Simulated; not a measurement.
# InTl3, PBE: a self-consistent calculation at fixed positions

Program: an electronic-structure code (development build), plane waves with its own PAW datasets. The cell is a known structure type with other elements put in, at an estimated volume. It was generated, and needn't be a real material.

## Input

Lengths are in Å, energies in eV and positions fractional. Keys for the starting density, mixing and convergence are left out.

```yaml
crystal:
  lattice:
    - [4.624305, 0.0, 0.0]
    - [0.0, 4.624305, 0.0]
    - [0.0, 0.0, 4.624305]
  atoms:
    - { symbol: In, position: [0.0, 0.0, 0.0] }
    - { symbol: Tl, position: [0.0, 0.5, 0.5] }
    - { symbol: Tl, position: [0.5, 0.0, 0.5] }
    - { symbol: Tl, position: [0.5, 0.5, 0.0] }
kpoints:
  mp_grid: { grid: [4, 4, 4], shift: [0.0, 0.0, 0.0] }
magnetization:
  spin_polarized: false
scf:
  occupations: { method: fermi_dirac }
  lower_state_search: "off"
hamiltonian:
  pseudopotentials: { kind: paw }
  xc: pbe
basis:
  ecutwfc: 420
```

## Result

- Free energy: -39929.6060 eV per cell, -9982.4015 eV per atom (its zero depends on the PAW datasets)
- Energy extrapolated to zero smearing: -39929.5576 eV per cell
- Valence electrons: 52
- k-points at the start of the run: 10
- Spin: not polarised

Electrons near each atom are the smooth valence density's integral over a sphere (radii in Å: In 1.40, Tl 1.40). The spheres may overlap, only waves up to 11 Å⁻¹ are summed, and the values aren't ionic charges.

| Atom | Electrons |
|---|---|
| In 1 | 11.43 |
| Tl 2 | 11.33 |
| Tl 3 | 11.33 |
| Tl 4 | 11.33 |

Long-wave Fourier components of the smooth valence density, as its integral over the cell times exp(-iG·r), in electrons:

| h k l | d, Å | Re | Im |
|---|---|---|---|
| 0 0 1 | 4.624 | 0.33 | 0.00 |
| 0 1 0 | 4.624 | 0.33 | 0.00 |
| 1 0 0 | 4.624 | 0.33 | 0.00 |
| 0 1 1 | 3.270 | 0.56 | 0.00 |
| 0 1 -1 | 3.270 | 0.56 | 0.00 |
| 1 0 1 | 3.270 | 0.56 | 0.00 |
| 1 0 -1 | 3.270 | 0.56 | 0.00 |
| 1 1 0 | 3.270 | 0.56 | 0.00 |
| 1 -1 0 | 3.270 | 0.56 | 0.00 |
| 1 1 1 | 2.670 | 24.8 | 0.00 |
| 1 1 -1 | 2.670 | 24.8 | 0.00 |
| 1 -1 1 | 2.670 | 24.8 | 0.00 |
| 1 -1 -1 | 2.670 | 24.8 | 0.00 |
| 0 0 2 | 2.312 | 20.4 | 0.00 |

This state isn't known to be the ground state.
